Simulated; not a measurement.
# F4Be2Rb, r2SCAN: a self-consistent calculation at fixed positions

Program: an electronic-structure code (development build), plane waves with its own PAW datasets. The cell is a crystal's, with a point defect. It was generated, and needn't be a real material.

## Input

Lengths are in Å, energies in eV and positions fractional. Keys for the starting density, mixing and convergence are left out.

```yaml
crystal:
  lattice:
    - [3.954253, 2.327065, 0.016159]
    - [3.986737, -2.319959, -0.025142]
    - [0.113145, -0.087834, -6.203952]
  atoms:
    - { symbol: F, position: [0.344608, 0.305111, 0.202916] }
    - { symbol: Be, position: [0.722946, 0.577592, 0.577344] }
    - { symbol: F, position: [0.684755, 0.653343, 0.803666] }
    - { symbol: F, position: [0.053401, 0.357498, 0.52175] }
    - { symbol: Be, position: [0.360512, 0.255361, 0.420496] }
    - { symbol: F, position: [0.469059, 0.451558, 0.494852] }
    - { symbol: Rb, position: [0.999433, 0.00085, 0.990919] }
kpoints:
  mp_grid: { grid: [5, 5, 3], shift: [0.0, 0.5, 0.5] }
magnetization:
  spin_polarized: false
scf:
  occupations: { method: methfessel_paxton, width: 0.2371 }
  lower_state_search: "off"
hamiltonian:
  pseudopotentials: { kind: paw }
  xc: r2scan
total_charge: 1
basis:
  ecutwfc: 500
```

## Result

- Free energy: -6714.4249 eV per cell, -959.2036 eV per atom (its zero depends on the PAW datasets)
- Energy extrapolated to zero smearing: -6714.4249 eV per cell
- Valence electrons: 40
- k-points at the start of the run: 38
- Spin: not polarised

Electrons near each atom are the smooth valence density's integral over a sphere (radii in Å: F 0.96, Be 1.31, Rb 1.40). The spheres may overlap, only waves up to 11 Å⁻¹ are summed, and the values aren't ionic charges.

| Atom | Electrons |
|---|---|
| F 1 | 6.83 |
| Be 2 | 5.72 |
| F 3 | 6.78 |
| F 4 | 6.94 |
| Be 5 | 8.30 |
| F 6 | 6.91 |
| Rb 7 | 7.42 |

Long-wave Fourier components of the smooth valence density, as its integral over the cell times exp(-iG·r), in electrons:

| h k l | d, Å | Re | Im |
|---|---|---|---|
| 0 0 1 | 6.203 | -3.89 | 1.02 |
| 0 1 0 | 4.020 | -10.7 | -8.04 |
| 1 0 0 | 4.000 | -1.13 | -2.63 |
| 1 1 0 | 3.970 | -1.83 | -0.73 |
| 0 1 1 | 3.420 | 3.19 | 5.11 |
| 1 0 -1 | 3.377 | 13.7 | 1.11 |
| 1 1 1 | 3.373 | 13.2 | 0.03 |
| 1 0 1 | 3.346 | -6.43 | 5.64 |
| 0 1 -1 | 3.329 | 22.5 | 8.07 |
| 1 1 -1 | 3.315 | -7.34 | 0.14 |
| 0 0 2 | 3.101 | 6.52 | -0.32 |
| 0 1 2 | 2.491 | -6.79 | -4.46 |
| 1 1 2 | 2.467 | 11.3 | 1.50 |
| 1 0 -2 | 2.463 | 11.5 | -1.67 |

This state isn't known to be the ground state.
